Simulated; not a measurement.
# Ir2Nb6, HSE06: a self-consistent calculation at fixed positions

Program: an electronic-structure code (development build), plane waves with its own PAW datasets. The cell is a known structure type with other elements put in, at an estimated volume. It was generated, and needn't be a real material.

## Input

Lengths are in Å, energies in eV and positions fractional. Keys for the starting density, mixing and convergence are left out.

```yaml
crystal:
  lattice:
    - [5.035049, 0.0, 0.0]
    - [0.0, 5.035049, 0.0]
    - [0.0, 0.0, 5.035049]
  atoms:
    - { symbol: Ir, position: [0.0, 0.0, 0.0] }
    - { symbol: Ir, position: [0.5, 0.5, 0.5] }
    - { symbol: Nb, position: [0.25, 0.0, 0.5] }
    - { symbol: Nb, position: [0.5, 0.75, 0.0] }
    - { symbol: Nb, position: [0.75, 0.0, 0.5] }
    - { symbol: Nb, position: [0.5, 0.25, 0.0] }
    - { symbol: Nb, position: [0.0, 0.5, 0.75] }
    - { symbol: Nb, position: [0.0, 0.5, 0.25] }
kpoints:
  mp_grid: { grid: [2, 2, 2], shift: [0, 0, 0] }
magnetization:
  spin_polarized: false
scf:
  occupations: { method: fermi_dirac }
hamiltonian:
  pseudopotentials: { kind: paw }
  xc: hse06
basis:
  ecutwfc: 420
```

## Result

The hybrid ran on the mesh above. Its free energy and density were then corrected to a 4×4×4 mesh, by adding the change that a PBE run showed between the two meshes.

- Free energy: -51203.7718 eV per cell, -6400.4715 eV per atom (its zero depends on the PAW datasets)
- Valence electrons: 112
- k-points at the start of the run: 4
- Spin: not polarised

Electrons near each atom are the smooth valence density's integral over a sphere (radii in Å: Ir 1.40, Nb 1.40). The spheres may overlap, only waves up to 11 Å⁻¹ are summed, and the values aren't ionic charges.

| Atom | Electrons |
|---|---|
| Ir 1 | 16.30 |
| Ir 2 | 16.30 |
| Nb 3 | 11.66 |
| Nb 4 | 11.66 |
| Nb 5 | 11.66 |
| Nb 6 | 11.66 |
| Nb 7 | 11.66 |
| Nb 8 | 11.66 |

Long-wave Fourier components of the smooth valence density, as its integral over the cell times exp(-iG·r), in electrons:

| h k l | d, Å | Re | Im |
|---|---|---|---|
| 0 1 1 | 3.560 | 6.95 | 0.00 |
| 0 1 -1 | 3.560 | 6.95 | 0.00 |
| 1 0 1 | 3.560 | 6.95 | 0.00 |
| 1 0 -1 | 3.560 | 6.95 | 0.00 |
| 1 1 0 | 3.560 | 6.95 | 0.00 |
| 1 -1 0 | 3.560 | 6.95 | 0.00 |
| 0 0 2 | 2.518 | 27.4 | 0.00 |
| 0 2 0 | 2.518 | 27.4 | 0.00 |
| 2 0 0 | 2.518 | 27.4 | 0.00 |
| 0 1 2 | 2.252 | 18.1 | 0.00 |
| 0 1 -2 | 2.252 | 18.1 | 0.00 |
| 0 2 1 | 2.252 | -18.1 | 0.00 |
| 0 2 -1 | 2.252 | -18.1 | 0.00 |
| 1 0 2 | 2.252 | -18.1 | 0.00 |

This state isn't known to be the ground state.
